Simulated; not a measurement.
# Ag2Er2, PBE +U: a self-consistent calculation at fixed positions

Program: an electronic-structure code (development build), plane waves with its own PAW datasets. The cell is a known structure type with other elements put in, at an estimated volume. It was generated, and needn't be a real material.

## Input

Lengths are in Å, energies in eV and positions fractional. Keys for the starting density, mixing and convergence are left out.

```yaml
crystal:
  lattice:
    - [3.53798756, 0.0, 3.53798756]
    - [0.0, 3.53798756, 0.0]
    - [3.53798756, 0.0, -3.53798756]
  atoms:
    - { symbol: Ag, position: [0.0, 0.0, 0.0], spin: 0.0 }
    - { symbol: Ag, position: [0.5, 0.0, 0.5], spin: 0.0 }
    - { symbol: Er, position: [0.0, 0.5, 0.5], spin: 3.0 }
    - { symbol: Er, position: [0.5, 0.5, 0.0], spin: -3.0 }
kpoints:
  mp_grid: { grid: [4, 5, 4], shift: [0.0, 0.0, 0.0] }
magnetization:
  spin_polarized: true
scf:
  occupations: { method: fermi_dirac }
hamiltonian:
  pseudopotentials: { kind: paw }
  xc: pbe
  hubbard:
    projectors: all-electron-ortho-atomic
    sites: [{ species: Er, l: f, u: 6.6, j: 0.52 }]
basis:
  ecutwfc: 420
```

## Result

- Free energy: -39356.7992 eV per cell, -9839.1998 eV per atom (its zero depends on the PAW datasets)
- Energy extrapolated to zero smearing: -39356.7573 eV per cell
- Valence electrons: 82
- k-points at the start of the run: 42 (the crystal's symmetry wasn't imposed)
- Spin: collinear
- Total spin moment of the cell: about 0.0 μB

Electrons near each atom are the smooth valence density's integral over a sphere (radii in Å: Ag 1.40, Er 1.40). The spheres may overlap, only waves up to 11 Å⁻¹ are summed, and the values aren't ionic charges. The spin moments are the program's own, from other spheres that don't overlap.

| Atom | Electrons | Spin moment, μB |
|---|---|---|
| Ag 1 | 18.20 | 0.00 |
| Ag 2 | 18.20 | 0.00 |
| Er 3 | 19.81 | 3.08 |
| Er 4 | 19.81 | -3.08 |

Long-wave Fourier components of the smooth valence density, as its integral over the cell times exp(-iG·r), in electrons:

| h k l | d, Å | Re | Im |
|---|---|---|---|
| 0 1 0 | 3.538 | -3.46 | 0.00 |
| 1 0 1 | 3.538 | -3.44 | 0.00 |
| 1 0 -1 | 3.538 | -3.44 | 0.00 |
| 0 0 2 | 2.502 | 46.6 | 0.00 |
| 1 1 1 | 2.502 | 46.6 | 0.00 |
| 1 1 -1 | 2.502 | 46.6 | 0.00 |
| 1 -1 1 | 2.502 | 46.6 | 0.00 |
| 1 -1 -1 | 2.502 | 46.6 | 0.00 |
| 2 0 0 | 2.502 | 46.6 | 0.00 |
| 0 1 2 | 2.043 | -3.82 | 0.00 |
| 0 1 -2 | 2.043 | -3.82 | 0.00 |
| 2 1 0 | 2.043 | -3.82 | 0.00 |
| 2 -1 0 | 2.043 | -3.82 | 0.00 |
| 0 2 0 | 1.769 | 31.0 | 0.00 |

This state isn't known to be the ground state. An open f shell has many self-consistent states, and a run often ends in a higher one.
